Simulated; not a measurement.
# Re2In2Er, a composed functional: a self-consistent calculation at fixed positions

Program: an electronic-structure code (development build), plane waves with its own PAW datasets. The cell is a known structure type with other elements put in, at an estimated volume. It was generated, and needn't be a real material.

## Input

Lengths are in Å, energies in eV and positions fractional. Keys for the starting density, mixing and convergence are left out.

```yaml
crystal:
  lattice:
    - [0.0, 4.2886, 0.0]
    - [4.2886, 0.0, 0.0]
    - [2.1443, 2.1443, -5.680868]
  atoms:
    - { symbol: Re, position: [0.75, 0.25, 0.5] }
    - { symbol: Re, position: [0.25, 0.75, 0.5] }
    - { symbol: In, position: [0.375, 0.375, 0.25] }
    - { symbol: In, position: [0.625, 0.625, 0.75] }
    - { symbol: Er, position: [0.0, 0.0, 0.0] }
kpoints:
  mp_grid: { grid: [5, 5, 3], shift: [0.5, 0.5, 0.0] }
magnetization:
  spin_polarized: false
scf:
  occupations: { method: gaussian, width: 0.0562 }
  lower_state_search: "off"
hamiltonian:
  pseudopotentials: { kind: paw }
  xc:
    exchange: { pbe: { weight: 1.0, kappa: 0.619, mu: 0.1226 } }
    correlation: pbe
basis:
  ecutwfc: 420
```

## Result

- Free energy: -44416.6121 eV per cell, -8883.3224 eV per atom (its zero depends on the PAW datasets)
- Energy extrapolated to zero smearing: -44416.5767 eV per cell
- Valence electrons: 78
- k-points at the start of the run: 24
- Spin: not polarised

Electrons near each atom are the smooth valence density's integral over a sphere (radii in Å: Re 1.40, In 1.40, Er 1.40). The spheres may overlap, only waves up to 11 Å⁻¹ are summed, and the values aren't ionic charges.

| Atom | Electrons |
|---|---|
| Re 1 | 13.63 |
| Re 2 | 13.63 |
| In 3 | 12.05 |
| In 4 | 12.05 |
| Er 5 | 19.88 |

Long-wave Fourier components of the smooth valence density, as its integral over the cell times exp(-iG·r), in electrons:

| h k l | d, Å | Re | Im |
|---|---|---|---|
| 0 0 1 | 5.681 | -6.00 | 0.00 |
| 0 1 0 | 4.012 | 3.75 | 0.00 |
| 0 1 1 | 4.012 | 3.75 | 0.00 |
| 1 0 0 | 4.012 | 3.75 | 0.00 |
| 1 0 1 | 4.012 | 3.75 | 0.00 |
| 1 1 1 | 3.033 | 13.3 | 0.00 |
| 1 -1 0 | 3.033 | 13.3 | 0.00 |
| 0 0 2 | 2.840 | 14.9 | 0.00 |
| 0 1 2 | 2.839 | 24.1 | 0.00 |
| 0 1 -1 | 2.839 | 24.1 | 0.00 |
| 1 0 2 | 2.839 | 24.1 | 0.00 |
| 1 0 -1 | 2.839 | 24.1 | 0.00 |
| 1 1 0 | 2.675 | 27.7 | 0.00 |
| 1 1 2 | 2.675 | 27.7 | 0.00 |

This state isn't known to be the ground state.
